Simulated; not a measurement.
# O3SrCr, B3LYP: a self-consistent calculation at fixed positions

Program: an electronic-structure code (development build), plane waves with its own PAW datasets. The cell is a known structure type with other elements put in, at an estimated volume. It was generated, and needn't be a real material.

## Input

Lengths are in Å, energies in eV and positions fractional. Keys for the starting density, mixing and convergence are left out.

```yaml
crystal:
  lattice:
    - [4.0135243, 0.0, 0.0]
    - [0.0, 4.0135243, 0.0]
    - [0.0, 0.0, 4.0135243]
  atoms:
    - { symbol: O, position: [0.5, 0.0, 0.0] }
    - { symbol: O, position: [0.0, 0.5, 0.0] }
    - { symbol: O, position: [0.0, 0.0, 0.5] }
    - { symbol: Sr, position: [0.5, 0.5, 0.5] }
    - { symbol: Cr, position: [0.0, 0.0, 0.0], spin: 3.0 }
kpoints:
  mp_grid: { grid: [3, 3, 3], shift: [0, 0, 0] }
magnetization:
  spin_polarized: true
scf:
  occupations: { method: cold, width: 0.0131 }
hamiltonian:
  pseudopotentials: { kind: paw }
  xc: b3lyp
basis:
  ecutwfc: 420
```

## Result

The hybrid ran on the mesh above. Its free energy and density were then corrected to a 5×5×5 mesh, by adding the change that a BLYP run showed between the two meshes.

- Free energy: -8651.8715 eV per cell, -1730.3743 eV per atom (its zero depends on the PAW datasets)
- Valence electrons: 42
- Spin: collinear
- Total spin moment of the cell: about 2.2 μB

Electrons near each atom are the smooth valence density's integral over a sphere (radii in Å: O 0.95, Sr 1.40, Cr 1.40). The spheres may overlap, only waves up to 11 Å⁻¹ are summed, and the values aren't ionic charges. The spin moments are the program's own, from other spheres that don't overlap.

| Atom | Electrons | Spin moment, μB |
|---|---|---|
| O 1 | 5.68 | 0.00 |
| O 2 | 5.68 | 0.00 |
| O 3 | 5.68 | 0.00 |
| Sr 4 | 7.98 | 0.00 |
| Cr 5 | 13.72 | 1.81 |

Long-wave Fourier components of the smooth valence density, as its integral over the cell times exp(-iG·r), in electrons:

| h k l | d, Å | Re | Im |
|---|---|---|---|
| 0 0 1 | 4.013 | 9.71 | 0.00 |
| 0 1 0 | 4.013 | 9.71 | 0.00 |
| 1 0 0 | 4.013 | 9.71 | 0.00 |
| 0 1 1 | 2.838 | 8.73 | 0.00 |
| 0 1 -1 | 2.838 | 8.73 | 0.00 |
| 1 0 1 | 2.838 | 8.73 | 0.00 |
| 1 0 -1 | 2.838 | 8.73 | 0.00 |
| 1 1 0 | 2.838 | 8.73 | 0.00 |
| 1 -1 0 | 2.838 | 8.73 | 0.00 |
| 1 1 1 | 2.317 | -6.57 | 0.00 |
| 1 1 -1 | 2.317 | -6.57 | 0.00 |
| 1 -1 1 | 2.317 | -6.57 | 0.00 |
| 1 -1 -1 | 2.317 | -6.55 | 0.00 |
| 0 0 2 | 2.007 | 18.0 | 0.00 |

This state isn't known to be the ground state. A hybrid can settle in a wrong state on a partly filled d or f shell, so these values are doubtful.
